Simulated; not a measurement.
# Be4, PBE: a self-consistent calculation at fixed positions

Program: an electronic-structure code (development build), plane waves with its own PAW datasets. The cell is a known structure type with other elements put in, at an estimated volume. It was generated, and needn't be a real material.

## Input

Lengths are in Å, energies in eV and positions fractional. Keys for the starting density, mixing and convergence are left out.

```yaml
crystal:
  lattice:
    - [2.10642, 1.392182, 0.0]
    - [2.10642, -1.392182, 0.0]
    - [0.0, 0.0, -5.679058]
  atoms:
    - { symbol: Be, position: [0.15, 0.85, 0.883] }
    - { symbol: Be, position: [0.35, 0.65, 0.383] }
    - { symbol: Be, position: [0.85, 0.15, 0.117] }
    - { symbol: Be, position: [0.65, 0.35, 0.617] }
kpoints:
  mp_grid: { grid: [8, 8, 3], shift: [0.0, 0.0, 0.0] }
magnetization:
  spin_polarized: false
scf:
  occupations: { method: fermi_dirac }
  lower_state_search: "off"
hamiltonian:
  pseudopotentials: { kind: paw }
  xc: pbe
basis:
  ecutwfc: 420
```

## Result

- Free energy: -366.0731 eV per cell, -91.5183 eV per atom (its zero depends on the PAW datasets)
- Energy extrapolated to zero smearing: -366.0583 eV per cell
- Valence electrons: 8
- k-points at the start of the run: 42
- Spin: not polarised

Electrons near each atom are the smooth valence density's integral over a sphere (radii in Å: Be 1.31). The spheres may overlap, only waves up to 11 Å⁻¹ are summed, and the values aren't ionic charges.

| Atom | Electrons |
|---|---|
| Be 1 | 2.39 |
| Be 2 | 2.39 |
| Be 3 | 2.39 |
| Be 4 | 2.39 |

Long-wave Fourier components of the smooth valence density, as its integral over the cell times exp(-iG·r), in electrons:

| h k l | d, Å | Re | Im |
|---|---|---|---|
| 0 0 2 | 2.840 | 0.32 | 0.00 |
| 0 1 1 | 2.150 | 0.36 | 0.00 |
| 0 1 -1 | 2.150 | 0.36 | 0.00 |
| 1 0 1 | 2.150 | 0.36 | 0.00 |
| 1 0 -1 | 2.150 | 0.36 | 0.00 |
| 1 1 0 | 2.106 | 0.63 | 0.00 |
| 0 1 2 | 1.798 | 0.25 | 0.00 |
| 0 1 -2 | 1.798 | -0.25 | 0.00 |
| 1 0 2 | 1.798 | -0.25 | 0.00 |
| 1 0 -2 | 1.798 | 0.25 | 0.00 |
| 1 1 2 | 1.692 | 0.04 | 0.00 |
| 1 1 -2 | 1.692 | 0.04 | 0.00 |
| 0 1 3 | 1.467 | 0.17 | 0.00 |
| 0 1 -3 | 1.467 | 0.17 | 0.00 |

This state isn't known to be the ground state.
